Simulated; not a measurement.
# Ba2CoO6WB2Sr2Ho, r2SCAN: a self-consistent calculation at fixed positions

Program: an electronic-structure code (development build), plane waves with its own PAW datasets. The cell is a stack of two films. It was generated, and needn't be a real material.

## Input

Lengths are in Å, energies in eV and positions fractional. Keys for the starting density, mixing and convergence are left out.

```yaml
crystal:
  lattice:
    - [5.880098, -0.021545, -0.003413]
    - [-0.022299, 6.119326, -0.010799]
    - [-0.004154, -0.012699, 7.111802]
  atoms:
    - { symbol: Ba, position: [0.589794, 0.848297, 0.380394] }
    - { symbol: Ba, position: [0.078198, 0.344267, 0.376455] }
    - { symbol: Co, position: [0.582224, 0.32638, 0.12605] }
    - { symbol: O, position: [0.317891, 0.607001, 0.122855] }
    - { symbol: O, position: [0.58205, 0.335124, 0.402478] }
    - { symbol: O, position: [0.839489, 0.096201, 0.127922] }
    - { symbol: O, position: [0.088224, 0.85728, 0.397667] }
    - { symbol: O, position: [0.837187, 0.631836, 0.122082] }
    - { symbol: O, position: [0.324917, 0.086982, 0.13531] }
    - { symbol: W, position: [0.067915, 0.83287, 0.142153] }
    - { symbol: B, position: [0.667035, 0.684081, 0.677443] }
    - { symbol: B, position: [0.679441, 0.286479, 0.882529] }
    - { symbol: Sr, position: [0.420665, 0.990266, 0.799216] }
    - { symbol: Sr, position: [0.920651, 0.999576, 0.793746] }
    - { symbol: Ho, position: [0.171688, 0.498896, 0.806931] }
kpoints:
  mp_grid: { grid: [3, 3, 3], shift: [0.5, 0.5, 0.5] }
magnetization:
  spin_polarized: false
scf:
  occupations: { method: cold, width: 0.0815 }
hamiltonian:
  pseudopotentials: { kind: paw }
  xc: r2scan
basis:
  ecutwfc: 500
```

## Result

- Free energy: -49615.4521 eV per cell, -3307.6968 eV per atom (its zero depends on the PAW datasets)
- Energy extrapolated to zero smearing: -49615.4387 eV per cell
- Valence electrons: 134
- k-points at the start of the run: 14
- Spin: not polarised

Electrons near each atom are the smooth valence density's integral over a sphere (radii in Å: Ba 1.40, Co 1.39, O 0.95, W 1.40, B 1.15, Sr 1.40, Ho 1.40). The spheres may overlap, only waves up to 11 Å⁻¹ are summed, and the values aren't ionic charges.

| Atom | Electrons |
|---|---|
| Ba 1 | 7.49 |
| Ba 2 | 7.37 |
| Co 3 | 16.86 |
| O 4 | 5.65 |
| O 5 | 5.54 |
| O 6 | 5.67 |
| O 7 | 5.74 |
| O 8 | 5.73 |
| O 9 | 5.65 |
| W 10 | 13.20 |
| B 11 | 2.44 |
| B 12 | 2.76 |
| Sr 13 | 8.37 |
| Sr 14 | 8.49 |
| Ho 15 | 18.92 |

Long-wave Fourier components of the smooth valence density, as its integral over the cell times exp(-iG·r), in electrons:

| h k l | d, Å | Re | Im |
|---|---|---|---|
| 0 0 1 | 7.112 | 26.3 | -16.9 |
| 0 1 0 | 6.119 | -3.51 | -2.61 |
| 1 0 0 | 5.880 | 4.18 | -8.91 |
| 0 1 -1 | 4.647 | -0.78 | 0.35 |
| 0 1 1 | 4.630 | -6.17 | -8.92 |
| 1 0 -1 | 4.534 | -11.9 | -9.87 |
| 1 0 1 | 4.529 | 12.3 | 4.09 |
| 1 -1 0 | 4.255 | -6.72 | -9.79 |
| 1 1 0 | 4.224 | 12.7 | 26.6 |
| 1 -1 1 | 3.654 | -32.5 | -16.2 |
| 1 -1 -1 | 3.649 | 24.0 | -3.15 |
| 1 1 -1 | 3.637 | 12.4 | 33.0 |
| 1 1 1 | 3.627 | 8.49 | -5.42 |
| 0 0 2 | 3.556 | -20.7 | -6.48 |

This state isn't known to be the ground state.
